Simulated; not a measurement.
# O8V2Yb2, r2SCAN: a self-consistent calculation at fixed positions

Program: an electronic-structure code (development build), plane waves with its own PAW datasets. The cell is strained, with displaced atoms. It was generated, and needn't be a real material.

## Input

Lengths are in Å, energies in eV and positions fractional. Keys for the starting density, mixing and convergence are left out.

```yaml
crystal:
  lattice:
    - [-3.36912405, 3.48176904, 3.00155612]
    - [3.38481852, -3.49392068, 3.03302268]
    - [3.34849659, 3.47329322, -3.01528767]
  atoms:
    - { symbol: O, position: [0.52867883, 0.35177788, 0.19826188] }
    - { symbol: O, position: [0.09155727, 0.39757947, 0.32715637] }
    - { symbol: O, position: [0.1884825, 0.37287137, 0.81493224] }
    - { symbol: O, position: [0.07883391, 0.77525891, 0.67044064] }
    - { symbol: O, position: [0.20654309, 0.89824845, 0.32658966] }
    - { symbol: O, position: [0.66272582, 0.47546508, 0.82914409] }
    - { symbol: O, position: [0.56852603, 0.8795159, 0.66409381] }
    - { symbol: O, position: [0.67304334, 0.84630111, 0.19527442] }
    - { symbol: V, position: [0.50332655, 0.5113157, 0.99412] }
    - { symbol: V, position: [0.23607952, 0.75771386, 0.49585167] }
    - { symbol: Yb, position: [0.01045543, 0.00169416, 0.99846345] }
    - { symbol: Yb, position: [0.73421263, 0.22127581, 0.48623472] }
kpoints:
  mp_grid: { grid: [4, 4, 4], shift: [0.5, 0.5, 0.0] }
magnetization:
  spin_polarized: false
scf:
  occupations: { method: fermi_dirac, width: 0.0368 }
  lower_state_search: standard
hamiltonian:
  pseudopotentials: { kind: paw }
  xc: r2scan
basis:
  ecutwfc: 500
```

## Result

- Free energy: -38002.0057 eV per cell, -3166.8338 eV per atom (its zero depends on the PAW datasets)
- Energy extrapolated to zero smearing: -38001.9366 eV per cell
- Valence electrons: 122
- k-points at the start of the run: 32
- Spin: not polarised

Electrons near each atom are the smooth valence density's integral over a sphere (radii in Å: O 0.95, V 1.40, Yb 1.40). The spheres may overlap, only waves up to 11 Å⁻¹ are summed, and the values aren't ionic charges.

| Atom | Electrons |
|---|---|
| O 1 | 5.80 |
| O 2 | 5.85 |
| O 3 | 6.07 |
| O 4 | 6.07 |
| O 5 | 6.17 |
| O 6 | 6.08 |
| O 7 | 5.91 |
| O 8 | 6.03 |
| V 9 | 17.77 |
| V 10 | 17.85 |
| Yb 11 | 22.04 |
| Yb 12 | 22.08 |

Long-wave Fourier components of the smooth valence density, as its integral over the cell times exp(-iG·r), in electrons:

| h k l | d, Å | Re | Im |
|---|---|---|---|
| 1 -1 0 | 4.852 | 1.69 | -0.48 |
| 0 0 1 | 4.823 | -2.10 | -2.18 |
| 0 1 -1 | 4.567 | 4.03 | 7.62 |
| 1 0 0 | 4.549 | 5.51 | 5.22 |
| 0 1 0 | 4.505 | 8.93 | -4.19 |
| 1 0 -1 | 4.482 | 4.28 | -5.76 |
| 1 -1 1 | 3.478 | 59.5 | 0.31 |
| 1 -1 -1 | 3.367 | 58.4 | -2.73 |
| 1 1 -1 | 3.017 | 0.51 | -4.47 |
| 1 -2 1 | 2.762 | 7.73 | 0.75 |
| 2 -1 0 | 2.749 | 0.90 | -5.19 |
| 0 1 -2 | 2.746 | 2.26 | 0.65 |
| 1 0 1 | 2.744 | 4.57 | -2.63 |
| 1 -2 0 | 2.720 | -3.92 | -3.63 |

This state isn't known to be the ground state.
